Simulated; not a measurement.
# Ti2Ge2Nd2, PBE: a self-consistent calculation at fixed positions

Program: an electronic-structure code (development build), plane waves with its own PAW datasets. The cell matches entry 1526896 of the Crystallography Open Database, at 0.960 times its volume per atom.

## Input

Lengths are in Å, energies in eV and positions fractional. Keys for the starting density, mixing and convergence are left out.

```yaml
crystal:
  lattice:
    - [4.05452518, 0.0, 0.0]
    - [0.0, 4.05452518, 0.0]
    - [0.0, 0.0, 7.73023341]
  atoms:
    - { symbol: Ti, position: [0.75, 0.25, 0.0] }
    - { symbol: Ti, position: [0.25, 0.75, 0.0] }
    - { symbol: Ge, position: [0.25, 0.25, 0.225] }
    - { symbol: Ge, position: [0.75, 0.75, 0.775] }
    - { symbol: Nd, position: [0.25, 0.25, 0.652] }
    - { symbol: Nd, position: [0.75, 0.75, 0.348] }
kpoints:
  mp_grid: { grid: [5, 5, 3], shift: [0.0, 0.0, 0.0] }
magnetization:
  spin_polarized: true
scf:
  occupations: { method: fermi_dirac }
hamiltonian:
  pseudopotentials: { kind: paw }
  xc: pbe
basis:
  ecutwfc: 420
```

## Result

- Free energy: -28254.8345 eV per cell, -4709.1391 eV per atom (its zero depends on the PAW datasets)
- Energy extrapolated to zero smearing: -28254.6409 eV per cell
- Valence electrons: 80
- k-points at the start of the run: 38 (the crystal's symmetry wasn't imposed)
- Spin: collinear
- Total spin moment of the cell: about 7.1 μB

Electrons near each atom are the smooth valence density's integral over a sphere (radii in Å: Ti 1.40, Ge 1.40, Nd 1.40). The spheres may overlap, only waves up to 11 Å⁻¹ are summed, and the values aren't ionic charges. The spin moments are the program's own, from other spheres that don't overlap.

| Atom | Electrons | Spin moment, μB |
|---|---|---|
| Ti 1 | 10.95 | -0.17 |
| Ti 2 | 10.95 | -0.17 |
| Ge 3 | 13.22 | -0.03 |
| Ge 4 | 13.22 | -0.03 |
| Nd 5 | 11.63 | 3.34 |
| Nd 6 | 11.63 | 3.34 |

Long-wave Fourier components of the smooth valence density, as its integral over the cell times exp(-iG·r), in electrons:

| h k l | d, Å | Re | Im |
|---|---|---|---|
| 0 0 1 | 7.730 | 12.0 | 0.00 |
| 0 0 2 | 3.865 | -9.50 | 0.00 |
| 0 1 1 | 3.591 | -8.02 | 0.00 |
| 0 1 -1 | 3.591 | 8.02 | 0.00 |
| 1 0 1 | 3.591 | -8.02 | 0.00 |
| 1 0 -1 | 3.591 | 8.02 | 0.00 |
| 1 1 0 | 2.867 | -17.4 | 0.00 |
| 1 -1 0 | 2.867 | 17.3 | 0.00 |
| 0 1 2 | 2.798 | -16.9 | 0.00 |
| 0 1 -2 | 2.798 | 17.0 | 0.00 |
| 1 0 2 | 2.798 | -16.9 | 0.00 |
| 1 0 -2 | 2.798 | 17.0 | 0.00 |
| 1 1 1 | 2.688 | 16.9 | 0.00 |
| 1 1 -1 | 2.688 | 16.9 | 0.00 |

This state isn't known to be the ground state. An open f shell has many self-consistent states, and a run often ends in a higher one.
